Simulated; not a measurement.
# Y4InGe4Au2, r2SCAN: a self-consistent calculation at fixed positions

Program: an electronic-structure code (development build), plane waves with its own PAW datasets. The cell is a known structure type with other elements put in, then strained and with its atoms displaced. It was generated, and needn't be a real material.

## Input

Lengths are in Å, energies in eV and positions fractional. Keys for the starting density, mixing and convergence are left out.

```yaml
crystal:
  lattice:
    - [-0.010163, 4.399114, -0.006414]
    - [8.016617, -2.218137, -0.042703]
    - [2.348895, 0.004763, -6.969699]
  atoms:
    - { symbol: "Y", position: [0.394559, 0.813656, 0.389744] }
    - { symbol: "Y", position: [0.635011, 0.188958, 0.607775] }
    - { symbol: "Y", position: [0.297617, 0.695426, 0.928656] }
    - { symbol: "Y", position: [0.674089, 0.31276, 0.046806] }
    - { symbol: In, position: [0.014834, 0.029725, 0.994511] }
    - { symbol: Ge, position: [0.227377, 0.408712, 0.712392] }
    - { symbol: Ge, position: [0.821405, 0.60238, 0.272891] }
    - { symbol: Ge, position: [0.084147, 0.149643, 0.308451] }
    - { symbol: Ge, position: [0.940747, 0.871171, 0.675483] }
    - { symbol: Au, position: [0.25522, 0.4501, 0.350933] }
    - { symbol: Au, position: [0.771561, 0.562067, 0.657261] }
kpoints:
  mp_grid: { grid: [4, 3, 3], shift: [0.5, 0.5, 0.5] }
magnetization:
  spin_polarized: false
scf:
  occupations: { method: fermi_dirac }
  lower_state_search: "off"
hamiltonian:
  pseudopotentials: { kind: paw }
  xc: r2scan
basis:
  ecutwfc: 500
```

## Result

- Free energy: -64597.0752 eV per cell, -5872.4614 eV per atom (its zero depends on the PAW datasets)
- Energy extrapolated to zero smearing: -64596.9947 eV per cell
- Valence electrons: 151
- k-points at the start of the run: 18
- Spin: not polarised

Electrons near each atom are the smooth valence density's integral over a sphere (radii in Å: Y 1.40, In 1.40, Ge 1.40, Au 1.40). The spheres may overlap, only waves up to 11 Å⁻¹ are summed, and the values aren't ionic charges.

| Atom | Electrons |
|---|---|
| Y 1 | 8.80 |
| Y 2 | 8.80 |
| Y 3 | 8.85 |
| Y 4 | 8.87 |
| In 5 | 11.47 |
| Ge 6 | 13.29 |
| Ge 7 | 13.18 |
| Ge 8 | 13.06 |
| Ge 9 | 13.08 |
| Au 10 | 18.20 |
| Au 11 | 18.19 |

Long-wave Fourier components of the smooth valence density, as its integral over the cell times exp(-iG·r), in electrons:

| h k l | d, Å | Re | Im |
|---|---|---|---|
| 0 1 0 | 7.577 | -25.6 | -1.17 |
| 0 0 1 | 6.956 | -20.6 | 1.37 |
| 0 1 1 | 6.231 | 6.52 | -2.30 |
| 0 1 -1 | 4.454 | 22.1 | -2.75 |
| 1 -1 0 | 4.231 | 22.6 | -0.73 |
| 1 0 0 | 4.219 | 22.4 | -3.13 |
| 0 2 1 | 3.902 | -21.4 | -1.63 |
| 0 2 0 | 3.789 | 14.1 | -4.30 |
| 1 0 1 | 3.766 | -10.3 | 0.29 |
| 1 -1 -1 | 3.764 | -14.5 | -1.82 |
| 0 1 2 | 3.641 | 19.3 | -3.41 |
| 1 -1 1 | 3.481 | 4.59 | -1.68 |
| 0 0 2 | 3.478 | -22.9 | -0.73 |
| 1 0 -1 | 3.467 | 13.1 | 0.46 |

This state isn't known to be the ground state.
